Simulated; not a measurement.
# Co2Yb4Se8, r2SCAN +U: a self-consistent calculation at fixed positions

Program: an electronic-structure code (development build), plane waves with its own PAW datasets. The cell is a known structure type with other elements put in, at an estimated volume. It was generated, and needn't be a real material.

## Input

Lengths are in Å, energies in eV and positions fractional. Keys for the starting density, mixing and convergence are left out.

```yaml
crystal:
  lattice:
    - [0.0, 5.598622, 5.598622]
    - [5.598622, 0.0, 5.598622]
    - [5.598622, 5.598622, 0.0]
  atoms:
    - { symbol: Co, position: [0.0, 0.0, 0.0], spin: 3.0 }
    - { symbol: Co, position: [0.25, 0.25, 0.25], spin: 3.0 }
    - { symbol: Yb, position: [0.625, 0.625, 0.625], spin: 1.0 }
    - { symbol: Yb, position: [0.125, 0.625, 0.625], spin: -1.0 }
    - { symbol: Yb, position: [0.625, 0.625, 0.125], spin: -1.0 }
    - { symbol: Yb, position: [0.625, 0.125, 0.625], spin: -1.0 }
    - { symbol: Se, position: [0.378, 0.378, 0.378] }
    - { symbol: Se, position: [0.384, 0.872, 0.872] }
    - { symbol: Se, position: [0.378, 0.378, 0.866] }
    - { symbol: Se, position: [0.872, 0.384, 0.872] }
    - { symbol: Se, position: [0.866, 0.378, 0.378] }
    - { symbol: Se, position: [0.872, 0.872, 0.872] }
    - { symbol: Se, position: [0.378, 0.866, 0.378] }
    - { symbol: Se, position: [0.872, 0.872, 0.384] }
kpoints:
  mp_grid: { grid: [3, 3, 3], shift: [0.0, 0.0, 0.0] }
magnetization:
  spin_polarized: true
scf:
  occupations: { method: fermi_dirac }
hamiltonian:
  pseudopotentials: { kind: paw }
  xc: r2scan
  hubbard:
    sites:
      - { species: Co, l: d, u_eff: 2.02 }
      - { species: Yb, l: f, u_eff: 6.22 }
    projectors: all-electron-ortho-atomic
basis:
  ecutwfc: 500
```

## Result

- Free energy: -109327.0578 eV per cell, -7809.0756 eV per atom (its zero depends on the PAW datasets)
- Energy extrapolated to zero smearing: -109327.0531 eV per cell
- Valence electrons: 258
- k-points at the start of the run: 14 (the crystal's symmetry wasn't imposed)
- Spin: collinear

Electrons near each atom are the smooth valence density's integral over a sphere (radii in Å: Co 1.39, Yb 1.40, Se 1.40). The spheres may overlap, only waves up to 11 Å⁻¹ are summed, and the values aren't ionic charges. The spin moments are the program's own, from other spheres that don't overlap.

| Atom | Electrons | Spin moment, μB |
|---|---|---|
| Co 1 | 16.07 | 2.58 |
| Co 2 | 16.07 | 2.58 |
| Yb 3 | 21.90 | 1.00 |
| Yb 4 | 21.91 | -0.96 |
| Yb 5 | 21.91 | -0.96 |
| Yb 6 | 21.91 | -0.96 |
| Se 7 | 15.23 | 0.03 |
| Se 8 | 15.24 | 0.03 |
| Se 9 | 15.24 | 0.03 |
| Se 10 | 15.24 | 0.03 |
| Se 11 | 15.24 | 0.03 |
| Se 12 | 15.23 | 0.03 |
| Se 13 | 15.24 | 0.03 |
| Se 14 | 15.24 | 0.03 |

Long-wave Fourier components of the smooth valence density, as its integral over the cell times exp(-iG·r), in electrons:

| h k l | d, Å | Re | Im |
|---|---|---|---|
| 0 0 1 | 6.465 | -17.1 | 17.1 |
| 0 1 0 | 6.465 | -17.1 | 17.1 |
| 1 0 0 | 6.465 | -17.1 | 17.1 |
| 1 1 1 | 6.465 | -17.1 | -17.1 |
| 0 1 -1 | 3.959 | 27.8 | 0.00 |
| 1 0 -1 | 3.959 | 27.8 | 0.00 |
| 1 1 2 | 3.959 | 27.8 | 0.00 |
| 1 2 1 | 3.959 | 27.8 | 0.00 |
| 1 -1 0 | 3.959 | 27.8 | 0.00 |
| 2 1 1 | 3.959 | 27.8 | 0.00 |
| 0 1 2 | 3.376 | 36.9 | 36.9 |
| 0 2 1 | 3.376 | 36.9 | 36.9 |
| 1 0 2 | 3.376 | 36.9 | 36.9 |
| 1 1 -1 | 3.376 | 36.9 | -36.9 |

This state isn't known to be the ground state.
